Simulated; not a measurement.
# Cu3NbS4, r2SCAN +U: a self-consistent calculation at fixed positions

Program: an electronic-structure code (development build), plane waves with its own PAW datasets. The cell is strained, with displaced atoms. It was generated, and needn't be a real material.

## Input

Lengths are in Å, energies in eV and positions fractional. Keys for the starting density, mixing and convergence are left out.

```yaml
crystal:
  lattice:
    - [5.675901, 0.072557, 0.051113]
    - [0.072557, 5.443738, -0.174664]
    - [0.051113, -0.174664, 5.358208]
  atoms:
    - { symbol: Cu, position: [0.499244, 0.964675, 0.007944] }
    - { symbol: Cu, position: [0.98915, 0.517404, 0.990685] }
    - { symbol: Cu, position: [0.021547, 0.980296, 0.52276] }
    - { symbol: Nb, position: [0.982968, 0.022404, 0.013297] }
    - { symbol: S, position: [0.229971, 0.260647, 0.227604] }
    - { symbol: S, position: [0.254206, 0.748907, 0.754971] }
    - { symbol: S, position: [0.750574, 0.766136, 0.267005] }
    - { symbol: S, position: [0.750266, 0.250907, 0.745232] }
kpoints:
  mp_grid: { grid: [3, 4, 4], shift: [0.5, 0.5, 0.5] }
magnetization:
  spin_polarized: true
scf:
  occupations: { method: fermi_dirac }
hamiltonian:
  pseudopotentials: { kind: paw }
  xc: r2scan
  hubbard:
    projectors: all-electron-ortho-atomic
    sites: [{ species: Cu, l: d, u_eff: 6.99 }]
basis:
  ecutwfc: 500
```

## Result

- Free energy: -28083.6065 eV per cell, -3510.4508 eV per atom (its zero depends on the PAW datasets)
- Energy extrapolated to zero smearing: -28083.6065 eV per cell
- Valence electrons: 94
- k-points at the start of the run: 24
- Spin: collinear, with every site's spin moment under 0.01 μB

Electrons near each atom are the smooth valence density's integral over a sphere (radii in Å: Cu 1.40, Nb 1.40, S 1.32). The spheres may overlap, only waves up to 11 Å⁻¹ are summed, and the values aren't ionic charges.

| Atom | Electrons |
|---|---|
| Cu 1 | 18.71 |
| Cu 2 | 18.82 |
| Cu 3 | 18.82 |
| Nb 4 | 11.61 |
| S 5 | 5.48 |
| S 6 | 5.42 |
| S 7 | 5.41 |
| S 8 | 5.37 |

Long-wave Fourier components of the smooth valence density, as the integral over the cell of the density times exp(-iG·r), in electrons:

| h k l | d, Å | Re | Im |
|---|---|---|---|
| 1 0 0 | 5.674 | 28.1 | -0.09 |
| 0 1 0 | 5.434 | 27.1 | 6.40 |
| 0 0 1 | 5.349 | 27.7 | 1.87 |
| 1 1 0 | 3.978 | -7.12 | -3.40 |
| 0 1 -1 | 3.942 | -7.47 | 1.75 |
| 1 0 1 | 3.931 | -6.95 | 5.70 |
| 1 -1 0 | 3.872 | -7.83 | -0.24 |
| 1 0 -1 | 3.854 | -7.71 | 0.18 |
| 0 1 1 | 3.694 | -8.12 | 1.20 |
| 1 1 -1 | 3.245 | -37.6 | -16.1 |
| 1 -1 1 | 3.230 | -35.1 | -4.04 |
| 1 1 1 | 3.142 | -37.2 | 9.68 |
| 1 -1 -1 | 3.051 | -37.9 | 15.3 |
| 2 0 0 | 2.837 | 39.0 | -0.86 |

This state isn't known to be the ground state.
